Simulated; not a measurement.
# Sn2Zn4, r2SCAN: a self-consistent calculation at fixed positions

Program: an electronic-structure code (development build), plane waves with its own PAW datasets. The cell is disordered. It was generated, and needn't be a real material.

## Input

Lengths are in Å, energies in eV and positions fractional. Keys for the starting density, mixing and convergence are left out.

```yaml
crystal:
  lattice:
    - [5.396939, 0.552371, -0.562769]
    - [0.223418, 5.47755, -0.579416]
    - [-1.791632, 0.138191, 5.387192]
  atoms:
    - { symbol: Sn, position: [0.396565, 0.871909, 0.640847] }
    - { symbol: Sn, position: [0.328931, 0.584842, 0.117437] }
    - { symbol: Zn, position: [0.713799, 0.118004, 0.188893] }
    - { symbol: Zn, position: [0.929639, 0.569578, 0.443015] }
    - { symbol: Zn, position: [0.960622, 0.008845, 0.822755] }
    - { symbol: Zn, position: [0.497301, 0.358046, 0.62819] }
kpoints:
  mp_grid: { grid: [4, 4, 4], shift: [0.0, 0.0, 0.0] }
magnetization:
  spin_polarized: false
scf:
  occupations: { method: tetrahedron }
  lower_state_search: "off"
hamiltonian:
  pseudopotentials: { kind: paw }
  xc: r2scan
basis:
  ecutwfc: 500
```

## Result

- Free energy: -25377.2104 eV per cell, -4229.5351 eV per atom (its zero depends on the PAW datasets)
- Valence electrons: 76
- k-points at the start of the run: 36
- Spin: not polarised

Electrons near each atom are the smooth valence density's integral over a sphere (radii in Å: Sn 1.40, Zn 1.40). The spheres may overlap, only waves up to 11 Å⁻¹ are summed, and the values aren't ionic charges.

| Atom | Electrons |
|---|---|
| Sn 1 | 12.13 |
| Sn 2 | 12.08 |
| Zn 3 | 10.89 |
| Zn 4 | 10.91 |
| Zn 5 | 10.97 |
| Zn 6 | 11.03 |

Long-wave Fourier components of the smooth valence density, as its integral over the cell times exp(-iG·r), in electrons:

| h k l | d, Å | Re | Im |
|---|---|---|---|
| 0 1 0 | 5.447 | 0.20 | 2.71 |
| 0 0 1 | 5.184 | -7.26 | 4.69 |
| 1 0 0 | 4.940 | -7.44 | 0.30 |
| 1 0 -1 | 4.617 | -3.64 | 0.77 |
| 1 1 0 | 3.915 | 17.7 | 12.9 |
| 0 1 -1 | 3.811 | 9.28 | -13.6 |
| 1 1 -1 | 3.804 | 6.07 | 3.52 |
| 0 1 1 | 3.701 | 7.56 | 9.35 |
| 1 -1 0 | 3.448 | -8.09 | 4.36 |
| 1 -1 -1 | 3.294 | -2.01 | 5.86 |
| 1 0 1 | 3.023 | 9.03 | -3.50 |
| 1 0 -2 | 2.803 | 13.0 | -33.9 |
| 0 2 0 | 2.723 | 15.3 | -6.24 |
| 1 1 1 | 2.714 | 22.9 | 11.2 |

This state isn't known to be the ground state.
